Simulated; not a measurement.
# Cr2O2Cl2, PBEsol with spin-orbit coupling: a self-consistent calculation at fixed positions

Program: an electronic-structure code (development build), plane waves with its own PAW datasets. The cell is a known structure type with other elements put in, then strained and with its atoms displaced. It was generated, and needn't be a real material.

## Input

Lengths are in Å, energies in eV and positions fractional. Keys for the starting density, mixing and convergence are left out.

```yaml
crystal:
  lattice:
    - [3.743242, -0.005439, -0.009365]
    - [-0.00455, 3.100631, -7.9e-05]
    - [-0.020268, -0.000203, 8.104832]
  atoms:
    - { symbol: Cr, position: [0.269256, 0.245388, 0.090091], spin: 3, spin_axis: [0.44587, -0.00068, 0.8951] }
    - { symbol: Cr, position: [0.748552, 0.669856, 0.911933], spin: 3, spin_axis: [0.44855, -0.00062, -0.89376] }
    - { symbol: O, position: [0.204448, 0.731562, 0.973477] }
    - { symbol: O, position: [0.814562, 0.264593, 0.034835] }
    - { symbol: Cl, position: [0.222493, 0.778548, 0.289617] }
    - { symbol: Cl, position: [0.71373, 0.284856, 0.678063] }
kpoints:
  mp_grid: { grid: [5, 6, 3], shift: [0.0, 0.0, 0.5] }
magnetization:
  noncollinear: true
  spin_orbit: true
scf:
  occupations: { method: fermi_dirac }
hamiltonian:
  pseudopotentials: { kind: paw_fr }
  xc: pbesol
basis:
  ecutwfc: 420
```

## Result

- Free energy: -9943.3146 eV per cell, -1657.2191 eV per atom (its zero depends on the PAW datasets)
- Energy extrapolated to zero smearing: -9943.3099 eV per cell
- Valence electrons: 54
- k-points at the start of the run: 90
- Spin: spinor wavefunctions
- Total spin moment of the cell: about (0.0, 0.0, 0.0) μB

Electrons near each atom are the smooth valence density's integral over a sphere (radii in Å: Cr 1.40, O 0.95, Cl 1.28). The spheres may overlap, only waves up to 11 Å⁻¹ are summed, and the values aren't ionic charges. The spin moments are the program's own, under a smooth weight round each atom that overlaps its neighbours', so an atom can show some of a neighbour's spin and they needn't add up to the total.

| Atom | Electrons | Spin moment (x, y, z), μB |
|---|---|---|
| Cr 1 | 15.10 | -1.58, -0.16, 1.46 |
| Cr 2 | 15.08 | 1.57, 0.17, -1.48 |
| O 3 | 5.92 | -0.07, -0.01, 0.06 |
| O 4 | 6.00 | 0.09, 0.01, -0.08 |
| Cl 5 | 6.33 | -0.08, -0.01, 0.07 |
| Cl 6 | 6.22 | 0.05, 0.01, -0.05 |

Long-wave Fourier components of the smooth valence density, as its integral over the cell times exp(-iG·r), in electrons:

| h k l | d, Å | Re | Im |
|---|---|---|---|
| 0 0 1 | 8.105 | 29.0 | -0.85 |
| 0 0 2 | 4.052 | 11.7 | -2.16 |
| 1 0 0 | 3.743 | 1.75 | -0.21 |
| 1 0 -1 | 3.405 | 18.6 | 0.22 |
| 1 0 1 | 3.392 | -14.0 | -1.95 |
| 0 1 0 | 3.101 | -5.44 | -1.16 |
| 0 1 -1 | 2.896 | 0.35 | 3.42 |
| 0 1 1 | 2.896 | -8.88 | -4.01 |
| 1 0 -2 | 2.756 | 11.3 | -0.61 |
| 1 0 2 | 2.743 | -7.11 | 2.01 |
| 0 0 3 | 2.702 | 9.94 | 1.03 |
| 0 1 -2 | 2.463 | 17.0 | 2.32 |
| 0 1 2 | 2.462 | -22.0 | -3.85 |
| 1 -1 0 | 2.391 | 3.30 | -6.26 |

This state isn't known to be the ground state.
